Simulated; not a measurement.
# S8Pt2Sn2Ag4, r2SCAN: a self-consistent calculation at fixed positions

Program: an electronic-structure code (development build), plane waves with its own PAW datasets. The cell is a known structure type with other elements put in, at an estimated volume. It was generated, and needn't be a real material.

## Input

Lengths are in Å, energies in eV and positions fractional. Keys for the starting density, mixing and convergence are left out.

```yaml
crystal:
  lattice:
    - [8.010104, 0.0, 0.0]
    - [0.0, 6.948843, 0.0]
    - [0.0, 0.0, 6.61759]
  atoms:
    - { symbol: S, position: [0.0, 0.637, 0.148] }
    - { symbol: S, position: [0.5, 0.363, 0.648] }
    - { symbol: Pt, position: [0.0, 0.6398, 0.53] }
    - { symbol: Pt, position: [0.5, 0.3602, 0.03] }
    - { symbol: S, position: [0.256, 0.178, 0.13] }
    - { symbol: S, position: [0.244, 0.822, 0.63] }
    - { symbol: S, position: [0.744, 0.178, 0.13] }
    - { symbol: S, position: [0.756, 0.822, 0.63] }
    - { symbol: Sn, position: [0.0, 0.339, 0.03] }
    - { symbol: Sn, position: [0.5, 0.661, 0.53] }
    - { symbol: Ag, position: [0.2505, 0.1579, 0.502] }
    - { symbol: Ag, position: [0.2495, 0.8421, 0.002] }
    - { symbol: Ag, position: [0.7495, 0.1579, 0.502] }
    - { symbol: Ag, position: [0.7505, 0.8421, 0.002] }
    - { symbol: S, position: [0.0, 0.32, 0.663] }
    - { symbol: S, position: [0.5, 0.68, 0.163] }
kpoints:
  mp_grid: { grid: [3, 3, 3], shift: [0.5, 0.0, 0.5] }
magnetization:
  spin_polarized: false
scf:
  occupations: { method: fermi_dirac }
  lower_state_search: "off"
hamiltonian:
  pseudopotentials: { kind: paw }
  xc: r2scan
basis:
  ecutwfc: 500
```

## Result

- Free energy: -74814.4057 eV per cell, -4675.9004 eV per atom (its zero depends on the PAW datasets)
- Energy extrapolated to zero smearing: -74814.1747 eV per cell
- Valence electrons: 188
- k-points at the start of the run: 8
- Spin: not polarised

Electrons near each atom are the smooth valence density's integral over a sphere (radii in Å: S 1.32, Pt 1.40, Sn 1.40, Ag 1.40). The spheres may overlap, only waves up to 11 Å⁻¹ are summed, and the values aren't ionic charges.

| Atom | Electrons |
|---|---|
| S 1 | 5.48 |
| S 2 | 5.48 |
| Pt 3 | 16.92 |
| Pt 4 | 16.92 |
| S 5 | 5.43 |
| S 6 | 5.43 |
| S 7 | 5.43 |
| S 8 | 5.43 |
| Sn 9 | 12.49 |
| Sn 10 | 12.49 |
| Ag 11 | 18.07 |
| Ag 12 | 18.07 |
| Ag 13 | 18.07 |
| Ag 14 | 18.07 |
| S 15 | 5.42 |
| S 16 | 5.42 |

Long-wave Fourier components of the smooth valence density, as its integral over the cell times exp(-iG·r), in electrons:

| h k l | d, Å | Re | Im |
|---|---|---|---|
| 0 1 0 | 6.949 | 2.23 | 0.00 |
| 1 1 0 | 5.249 | 0.00 | 3.66 |
| 1 -1 0 | 5.249 | 0.00 | -3.66 |
| 1 0 1 | 5.102 | -7.02 | 2.41 |
| 1 0 -1 | 5.102 | -7.02 | -2.41 |
| 0 1 1 | 4.792 | -6.29 | 10.8 |
| 0 1 -1 | 4.792 | 6.29 | 10.8 |
| 1 1 1 | 4.112 | 5.15 | 0.16 |
| 1 1 -1 | 4.112 | 5.15 | -0.16 |
| 1 -1 1 | 4.112 | 5.15 | 0.16 |
| 1 -1 -1 | 4.112 | 5.15 | -0.16 |
| 2 0 0 | 4.005 | -13.3 | 0.00 |
| 0 2 0 | 3.474 | -47.7 | 0.00 |
| 2 1 0 | 3.470 | -68.1 | 0.00 |

This state isn't known to be the ground state.
